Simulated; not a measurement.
# Ba2RuWO6, r2SCAN with spin-orbit coupling: a self-consistent calculation at fixed positions

Program: an electronic-structure code (development build), plane waves with its own PAW datasets. The cell is a known structure type with other elements put in, at an estimated volume. It was generated, and needn't be a real material.

## Input

Lengths are in Å, energies in eV and positions fractional. Keys for the starting density, mixing and convergence are left out.

```yaml
crystal:
  lattice:
    - [0.0, 5.567439, 0.0]
    - [5.567439, 0.0, 0.0]
    - [2.78372, 2.78372, -4.320664]
  atoms:
    - { symbol: Ba, position: [0.75, 0.25, 0.5] }
    - { symbol: Ba, position: [0.25, 0.75, 0.5] }
    - { symbol: Ru, position: [0.0, 0.0, 0.0] }
    - { symbol: W, position: [0.5, 0.5, 0.0] }
    - { symbol: O, position: [0.238, 0.272, 0.0] }
    - { symbol: O, position: [0.272, 0.762, 0.0] }
    - { symbol: O, position: [0.762, 0.728, 0.0] }
    - { symbol: O, position: [0.728, 0.238, 0.0] }
    - { symbol: O, position: [0.28, 0.28, 0.44] }
    - { symbol: O, position: [0.72, 0.72, 0.56] }
kpoints:
  mp_grid: { grid: [4, 4, 4], shift: [0.0, 0.0, 0.5] }
magnetization:
  noncollinear: true
  spin_orbit: true
scf:
  occupations: { method: fermi_dirac, width: 0.0793 }
hamiltonian:
  pseudopotentials: { kind: paw_fr }
  xc: r2scan
basis:
  ecutwfc: 500
```

## Result

- Free energy: -31579.2367 eV per cell, -3157.9237 eV per atom (its zero depends on the PAW datasets)
- Energy extrapolated to zero smearing: -31579.2196 eV per cell
- Valence electrons: 86
- k-points at the start of the run: 64 (the crystal's symmetry wasn't imposed)
- Spin: spinor wavefunctions, with every site's spin moment under 0.01 μB

Electrons near each atom are the smooth valence density's integral over a sphere (radii in Å: Ba 1.40, Ru 1.40, W 1.40, O 0.95). The spheres may overlap, only waves up to 11 Å⁻¹ are summed, and the values aren't ionic charges.

| Atom | Electrons |
|---|---|
| Ba 1 | 7.40 |
| Ba 2 | 7.40 |
| Ru 3 | 15.32 |
| W 4 | 13.53 |
| O 5 | 5.80 |
| O 6 | 5.80 |
| O 7 | 5.80 |
| O 8 | 5.80 |
| O 9 | 5.77 |
| O 10 | 5.77 |

Long-wave Fourier components of the smooth valence density, as its integral over the cell times exp(-iG·r), in electrons:

| h k l | d, Å | Re | Im |
|---|---|---|---|
| 0 1 1 | 4.680 | -0.22 | 0.00 |
| 1 0 1 | 4.680 | -0.22 | 0.00 |
| 0 1 0 | 4.680 | -0.22 | 0.00 |
| 1 0 0 | 4.680 | -0.22 | 0.00 |
| 0 0 1 | 4.321 | 22.0 | 0.00 |
| 1 -1 0 | 3.937 | 20.5 | 0.00 |
| 1 1 1 | 3.937 | 20.5 | 0.00 |
| 1 1 2 | 2.910 | 14.2 | 0.00 |
| 1 -1 1 | 2.910 | 14.2 | 0.00 |
| 1 -1 -1 | 2.910 | 14.2 | 0.00 |
| 1 1 0 | 2.910 | 14.2 | 0.00 |
| 0 2 1 | 2.784 | 13.2 | 0.00 |
| 2 0 1 | 2.784 | 13.2 | 0.00 |
| 0 1 2 | 2.558 | 6.16 | 0.00 |

This state isn't known to be the ground state.
